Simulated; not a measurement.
# F4C2N2, r2SCAN: a self-consistent calculation at fixed positions

Program: an electronic-structure code (development build), plane waves with its own PAW datasets. The cell is a known structure type with other elements put in, at an estimated volume. It was generated, and needn't be a real material.

## Input

Lengths are in Å, energies in eV and positions fractional. Keys for the starting density, mixing and convergence are left out.

```yaml
crystal:
  lattice:
    - [3.95027, 2.445622, 0.0]
    - [3.95027, -2.445622, 0.0]
    - [0.0, 0.0, -4.418484]
  atoms:
    - { symbol: F, position: [0.424, 0.826, 0.932] }
    - { symbol: F, position: [0.576, 0.174, 0.432] }
    - { symbol: F, position: [0.174, 0.576, 0.932] }
    - { symbol: F, position: [0.826, 0.424, 0.432] }
    - { symbol: C, position: [0.129, 0.871, 0.0] }
    - { symbol: C, position: [0.871, 0.129, 0.5] }
    - { symbol: "N", position: [0.915, 0.085, 0.797] }
    - { symbol: "N", position: [0.085, 0.915, 0.297] }
kpoints:
  mp_grid: { grid: [4, 4, 4], shift: [0.5, 0.5, 0.0] }
magnetization:
  spin_polarized: false
scf:
  occupations: { method: fermi_dirac, width: 0.0716 }
  lower_state_search: "off"
hamiltonian:
  pseudopotentials: { kind: paw }
  xc: r2scan
basis:
  ecutwfc: 500
```

## Result

- Free energy: -4502.8753 eV per cell, -562.8594 eV per atom (its zero depends on the PAW datasets)
- Energy extrapolated to zero smearing: -4502.8399 eV per cell
- Valence electrons: 46
- k-points at the start of the run: 18
- Spin: not polarised

Electrons near each atom are the smooth valence density's integral over a sphere (radii in Å: F 0.96, C 1.06, N 1.02). The spheres may overlap, only waves up to 11 Å⁻¹ are summed, and the values aren't ionic charges.

| Atom | Electrons |
|---|---|
| F 1 | 6.91 |
| F 2 | 6.91 |
| F 3 | 6.91 |
| F 4 | 6.91 |
| C 5 | 6.14 |
| C 6 | 6.14 |
| N 7 | 5.40 |
| N 8 | 5.40 |

Long-wave Fourier components of the smooth valence density, as its integral over the cell times exp(-iG·r), in electrons:

| h k l | d, Å | Re | Im |
|---|---|---|---|
| 0 1 0 | 4.159 | 5.25 | 0.00 |
| 1 0 0 | 4.159 | 5.25 | 0.00 |
| 1 1 0 | 3.950 | 13.0 | 0.00 |
| 0 1 1 | 3.028 | -2.74 | 15.1 |
| 0 1 -1 | 3.028 | 2.74 | 15.1 |
| 1 0 1 | 3.028 | 2.74 | -15.1 |
| 1 0 -1 | 3.028 | -2.74 | -15.1 |
| 1 -1 0 | 2.446 | -13.2 | 0.00 |
| 1 2 0 | 2.319 | 10.5 | 0.00 |
| 2 1 0 | 2.319 | 10.5 | 0.00 |
| 0 0 2 | 2.209 | 10.1 | 15.9 |
| 1 -1 1 | 2.140 | -7.85 | 7.58 |
| 1 -1 -1 | 2.140 | 7.85 | 7.58 |
| 0 2 0 | 2.079 | 2.23 | 0.00 |

This state isn't known to be the ground state.
